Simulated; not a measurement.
# Se4Sb2Tl2, r2SCAN: a self-consistent calculation at fixed positions

Program: an electronic-structure code (development build), plane waves with its own PAW datasets. The cell is strained, with displaced atoms. It was generated, and needn't be a real material.

## Input

Lengths are in Å, energies in eV and positions fractional. Keys for the starting density, mixing and convergence are left out.

```yaml
crystal:
  lattice:
    - [4.033672, 0.014296, -0.018335]
    - [0.01539, 4.528719, 0.135139]
    - [-0.052635, 0.360371, 12.581903]
  atoms:
    - { symbol: Se, position: [0.005268, 0.504101, 0.272403] }
    - { symbol: Se, position: [0.500006, 0.494723, 0.772603] }
    - { symbol: Se, position: [0.999553, 0.48898, 0.727727] }
    - { symbol: Se, position: [0.512787, 0.489819, 0.229] }
    - { symbol: Sb, position: [0.003372, 0.992627, 0.998436] }
    - { symbol: Sb, position: [0.502702, 0.992358, 0.498071] }
    - { symbol: Tl, position: [0.510891, 0.507009, 0.000409] }
    - { symbol: Tl, position: [0.998894, 0.49418, 0.501356] }
kpoints:
  mp_grid: { grid: [5, 4, 2], shift: [0.5, 0.5, 0.5] }
magnetization:
  spin_polarized: false
scf:
  occupations: { method: fermi_dirac }
  lower_state_search: "off"
hamiltonian:
  pseudopotentials: { kind: paw }
  xc: r2scan
basis:
  ecutwfc: 500
```

## Result

- Free energy: -57820.8951 eV per cell, -7227.6119 eV per atom (its zero depends on the PAW datasets)
- Energy extrapolated to zero smearing: -57820.7970 eV per cell
- Valence electrons: 120
- k-points at the start of the run: 20
- Spin: not polarised

Electrons near each atom are the smooth valence density's integral over a sphere (radii in Å: Se 1.40, Sb 1.40, Tl 1.40). The spheres may overlap, only waves up to 11 Å⁻¹ are summed, and the values aren't ionic charges.

| Atom | Electrons |
|---|---|
| Se 1 | 15.65 |
| Se 2 | 15.64 |
| Se 3 | 15.64 |
| Se 4 | 15.65 |
| Sb 5 | 12.98 |
| Sb 6 | 12.98 |
| Tl 7 | 11.29 |
| Tl 8 | 11.29 |

Long-wave Fourier components of the smooth valence density, as the integral over the cell of the density times exp(-iG·r), in electrons:

| h k l | d, Å | Re | Im |
|---|---|---|---|
| 0 0 1 | 12.565 | -0.10 | 0.02 |
| 0 0 2 | 6.283 | -7.66 | 0.63 |
| 0 1 0 | 4.523 | -48.8 | -0.70 |
| 0 1 1 | 4.337 | 0.92 | 0.58 |
| 0 0 3 | 4.188 | 0.24 | 0.23 |
| 0 1 -1 | 4.178 | -0.73 | 0.68 |
| 1 0 0 | 4.034 | 0.05 | 1.26 |
| 1 0 -1 | 3.851 | -3.44 | 0.00 |
| 1 0 1 | 3.830 | -2.33 | 0.62 |
| 0 1 2 | 3.777 | 50.6 | 3.09 |
| 0 1 -2 | 3.573 | 50.2 | 2.27 |
| 1 0 -2 | 3.408 | -0.33 | 0.35 |
| 1 0 2 | 3.380 | 0.39 | -0.37 |
| 0 1 3 | 3.167 | -0.84 | 0.48 |

This state isn't known to be the ground state.
